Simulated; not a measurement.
# Na11Cl12, PBE: a self-consistent calculation at fixed positions

Program: an electronic-structure code (development build), plane waves with its own PAW datasets. The cell is a crystal's, with a point defect. It was generated, and needn't be a real material.

## Input

Lengths are in Å, energies in eV and positions fractional. Keys for the starting density, mixing and convergence are left out.

```yaml
crystal:
  lattice:
    - [0.0, 5.60602885, 5.60602885]
    - [5.60602885, 0.0, 5.60602885]
    - [8.40904328, 8.40904328, 0.0]
  atoms:
    - { symbol: Na, position: [0.0, 0.0, 0.333333333] }
    - { symbol: Na, position: [0.0, 0.0, 0.666666667] }
    - { symbol: Na, position: [0.0, 0.5, 0.0] }
    - { symbol: Na, position: [0.0, 0.5, 0.333333333] }
    - { symbol: Na, position: [0.0, 0.5, 0.666666667] }
    - { symbol: Na, position: [0.5, 0.0, 0.0] }
    - { symbol: Na, position: [0.5, 0.0, 0.333333333] }
    - { symbol: Na, position: [0.5, 0.0, 0.666666667] }
    - { symbol: Na, position: [0.5, 0.5, 0.0] }
    - { symbol: Na, position: [0.5, 0.5, 0.333333333] }
    - { symbol: Na, position: [0.5, 0.5, 0.666666667] }
    - { symbol: Cl, position: [0.25, 0.25, 0.166666667] }
    - { symbol: Cl, position: [0.25, 0.25, 0.5] }
    - { symbol: Cl, position: [0.252167349, 0.252167349, 0.831888434], spin: 0.1667 }
    - { symbol: Cl, position: [0.252167349, 0.747832651, 0.168111566], spin: 0.1667 }
    - { symbol: Cl, position: [0.25, 0.75, 0.5] }
    - { symbol: Cl, position: [0.252167349, 0.747832651, 0.831888434], spin: 0.1667 }
    - { symbol: Cl, position: [0.747832651, 0.252167349, 0.168111566], spin: 0.1667 }
    - { symbol: Cl, position: [0.75, 0.25, 0.5] }
    - { symbol: Cl, position: [0.747832651, 0.252167349, 0.831888434], spin: 0.1667 }
    - { symbol: Cl, position: [0.747832651, 0.747832651, 0.168111566], spin: 0.1667 }
    - { symbol: Cl, position: [0.75, 0.75, 0.5] }
    - { symbol: Cl, position: [0.75, 0.75, 0.833333333] }
kpoints:
  mp_grid: { grid: [3, 3, 2], shift: [0.0, 0.0, 0.5] }
magnetization:
  spin_polarized: true
scf:
  occupations: { method: fermi_dirac }
hamiltonian:
  pseudopotentials: { kind: paw }
  xc: pbe
basis:
  ecutwfc: 420
```

## Result

- Free energy: -29343.4534 eV per cell, -1275.8023 eV per atom (its zero depends on the PAW datasets)
- Energy extrapolated to zero smearing: -29343.2820 eV per cell
- Valence electrons: 183
- k-points at the start of the run: 6
- Spin: collinear, with every site's spin moment under 0.01 μB

Electrons near each atom are the smooth valence density's integral over a sphere (radii in Å: Na 1.40, Cl 1.28). The spheres may overlap, only waves up to 11 Å⁻¹ are summed, and the values aren't ionic charges.

| Atom | Electrons |
|---|---|
| Na 1 | 8.27 |
| Na 2 | 8.27 |
| Na 3 | 8.27 |
| Na 4 | 8.27 |
| Na 5 | 8.27 |
| Na 6 | 8.27 |
| Na 7 | 8.27 |
| Na 8 | 8.27 |
| Na 9 | 8.27 |
| Na 10 | 8.29 |
| Na 11 | 8.29 |
| Cl 12 | 6.25 |
| Cl 13 | 6.25 |
| Cl 14 | 6.20 |
| Cl 15 | 6.20 |
| Cl 16 | 6.25 |
| Cl 17 | 6.20 |
| Cl 18 | 6.20 |
| Cl 19 | 6.25 |
| Cl 20 | 6.20 |
| Cl 21 | 6.20 |
| Cl 22 | 6.25 |
| Cl 23 | 6.25 |

Long-wave Fourier components of the smooth valence density, as its integral over the cell times exp(-iG·r), in electrons:

| h k l | d, Å | Re | Im |
|---|---|---|---|
| 0 0 1 | 9.710 | -8.82 | 0.00 |
| 1 1 1 | 6.866 | -8.57 | 0.00 |
| 0 1 1 | 6.473 | -8.28 | 0.00 |
| 1 0 1 | 6.473 | -8.28 | 0.00 |
| 0 1 0 | 6.473 | -8.63 | 0.00 |
| 1 0 0 | 6.473 | -8.63 | 0.00 |
| 1 1 2 | 5.606 | -8.38 | 0.00 |
| 1 1 0 | 5.606 | -7.87 | 0.00 |
| 0 0 2 | 4.855 | -8.20 | 0.00 |
| 0 1 2 | 4.710 | -7.45 | 0.00 |
| 1 0 2 | 4.710 | -7.45 | 0.00 |
| 0 1 -1 | 4.710 | -7.86 | 0.00 |
| 1 0 -1 | 4.710 | -7.86 | 0.00 |
| 1 1 3 | 3.964 | -7.22 | 0.00 |

This state isn't known to be the ground state.
